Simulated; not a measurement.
# C2BH4, r2SCAN: a self-consistent calculation at fixed positions

Program: an electronic-structure code (development build), plane waves with its own PAW datasets. The system is an isolated atom, molecule or cluster in a periodic box.

## Input

Lengths are in Å, energies in eV and positions fractional. Keys for the starting density, mixing and convergence are left out.

```yaml
crystal:
  lattice:
    - [12.208234, 0.0, 0.0]
    - [0.0, 12.401232, 0.0]
    - [0.0, 0.0, 11.957766]
  atoms:
    - { symbol: C, position: [0.559035312, 0.59143876, 0.467627353] }
    - { symbol: B, position: [0.495346997, 0.517960534, 0.517217054] }
    - { symbol: C, position: [0.421931532, 0.430626416, 0.588094737], spin: 1.0 }
    - { symbol: H, position: [0.632154726, 0.635776518, 0.510289802] }
    - { symbol: H, position: [0.542736633, 0.615223752, 0.383216085] }
    - { symbol: H, position: [0.478580706, 0.364223482, 0.616783915] }
    - { symbol: H, position: [0.367845274, 0.395224191, 0.524815535] }
kpoints:
  mp_grid: { grid: [1, 1, 1], shift: [0.0, 0.0, 0.0] }
magnetization:
  spin_polarized: true
scf:
  occupations: { method: fermi_dirac }
hamiltonian:
  pseudopotentials: { kind: paw }
  xc: r2scan
basis:
  ecutwfc: 500
```

## Result

- Free energy: -720.0408 eV per cell, -102.8630 eV per atom (its zero depends on the PAW datasets)
- Energy extrapolated to zero smearing: -720.0408 eV per cell
- Valence electrons: 15
- k-points at the start of the run: 1
- Spin: collinear
- Total spin moment of the cell: about 1.0 μB

Electrons near each atom are the smooth valence density's integral over a sphere (radii in Å: C 1.06, B 1.15, H 0.66). The spheres may overlap, only waves up to 11 Å⁻¹ are summed, and the values aren't ionic charges. The spin moments are the program's own, from other spheres that don't overlap.

| Atom | Electrons | Spin moment, μB |
|---|---|---|
| C 1 | 4.45 | 0.06 |
| B 2 | 3.39 | -0.02 |
| C 3 | 4.06 | 0.16 |
| H 4 | 0.75 | 0.00 |
| H 5 | 0.87 | 0.00 |
| H 6 | 0.81 | 0.01 |
| H 7 | 0.85 | 0.00 |

Long-wave Fourier components of the smooth valence density, as its integral over the cell times exp(-iG·r), in electrons:

| h k l | d, Å | Re | Im |
|---|---|---|---|
| 0 1 0 | 12.401 | -12.4 | 0.86 |
| 1 0 0 | 12.208 | -13.1 | -0.39 |
| 0 0 1 | 11.958 | -13.3 | 1.81 |
| 1 1 0 | 8.700 | 8.22 | -0.33 |
| 1 -1 0 | 8.700 | 13.5 | 1.35 |
| 0 1 1 | 8.608 | 13.1 | -2.64 |
| 0 1 -1 | 8.608 | 8.87 | 0.50 |
| 1 0 1 | 8.543 | 13.2 | -1.37 |
| 1 0 -1 | 8.543 | 9.93 | 1.64 |
| 1 1 1 | 7.035 | -10.5 | 1.74 |
| 1 1 -1 | 7.035 | -4.02 | -0.28 |
| 1 -1 1 | 7.035 | -11.4 | 0.31 |
| 1 -1 -1 | 7.035 | -12.5 | -2.89 |
| 0 2 0 | 6.201 | 6.25 | -1.10 |

This state isn't known to be the ground state.
